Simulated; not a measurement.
# Zn2Ni4O8, a composed functional: a self-consistent calculation at fixed positions

Program: an electronic-structure code (development build), plane waves with its own PAW datasets. The cell is a known structure type with other elements put in, at an estimated volume. It was generated, and needn't be a real material.

## Input

Lengths are in Å, energies in eV and positions fractional. Keys for the starting density, mixing and convergence are left out.

```yaml
crystal:
  lattice:
    - [0.0, 3.93982949, 3.93982949]
    - [3.93982949, 0.0, 3.93982949]
    - [3.93982949, 3.93982949, 0.0]
  atoms:
    - { symbol: Zn, position: [0.125, 0.125, 0.125] }
    - { symbol: Zn, position: [0.875, 0.875, 0.875] }
    - { symbol: Ni, position: [0.5, 0.5, 0.5] }
    - { symbol: Ni, position: [0.0, 0.5, 0.5] }
    - { symbol: Ni, position: [0.5, 0.5, 0.0] }
    - { symbol: Ni, position: [0.5, 0.0, 0.5] }
    - { symbol: O, position: [0.2646, 0.2646, 0.2646] }
    - { symbol: O, position: [0.2938, 0.7354, 0.7354] }
    - { symbol: O, position: [0.2646, 0.2646, 0.7062] }
    - { symbol: O, position: [0.7354, 0.2938, 0.7354] }
    - { symbol: O, position: [0.7062, 0.2646, 0.2646] }
    - { symbol: O, position: [0.7354, 0.7354, 0.7354] }
    - { symbol: O, position: [0.2646, 0.7062, 0.2646] }
    - { symbol: O, position: [0.7354, 0.7354, 0.2938] }
kpoints:
  mp_grid: { grid: [4, 4, 4], shift: [0.0, 0.0, 0.0] }
magnetization:
  spin_polarized: false
scf:
  occupations: { method: fermi_dirac, width: 0.013 }
  lower_state_search: "off"
hamiltonian:
  pseudopotentials: { kind: paw }
  xc: { exchange: { b88: 0.79, rpw86: 0.21 }, correlation: pbe }
basis:
  ecutwfc: 420
```

## Result

- Free energy: -34620.5179 eV per cell, -2472.8941 eV per atom (its zero depends on the PAW datasets)
- Energy extrapolated to zero smearing: -34620.5154 eV per cell
- Valence electrons: 144
- k-points at the start of the run: 8
- Spin: not polarised

Electrons near each atom are the smooth valence density's integral over a sphere (radii in Å: Zn 1.40, Ni 1.38, O 0.95). The spheres may overlap, only waves up to 11 Å⁻¹ are summed, and the values aren't ionic charges.

| Atom | Electrons |
|---|---|
| Zn 1 | 12.24 |
| Zn 2 | 12.24 |
| Ni 3 | 19.37 |
| Ni 4 | 19.37 |
| Ni 5 | 19.37 |
| Ni 6 | 19.37 |
| O 7 | 5.80 |
| O 8 | 5.80 |
| O 9 | 5.80 |
| O 10 | 5.80 |
| O 11 | 5.80 |
| O 12 | 5.80 |
| O 13 | 5.80 |
| O 14 | 5.80 |

Long-wave Fourier components of the smooth valence density, as its integral over the cell times exp(-iG·r), in electrons:

| h k l | d, Å | Re | Im |
|---|---|---|---|
| 0 0 1 | 4.549 | -22.8 | 0.00 |
| 0 1 0 | 4.549 | -22.8 | 0.00 |
| 1 0 0 | 4.549 | -22.8 | 0.00 |
| 1 1 1 | 4.549 | 22.8 | 0.00 |
| 0 1 -1 | 2.786 | 17.2 | 0.00 |
| 1 0 -1 | 2.786 | 17.2 | 0.00 |
| 1 1 2 | 2.786 | -17.2 | 0.00 |
| 1 -1 0 | 2.786 | 17.2 | 0.00 |
| 1 2 1 | 2.786 | -17.2 | 0.00 |
| 2 1 1 | 2.786 | -17.2 | 0.00 |
| 0 1 2 | 2.376 | -32.7 | 0.00 |
| 0 2 1 | 2.376 | -32.7 | 0.00 |
| 1 0 2 | 2.376 | -32.7 | 0.00 |
| 1 1 -1 | 2.376 | 32.7 | 0.00 |

This state isn't known to be the ground state.
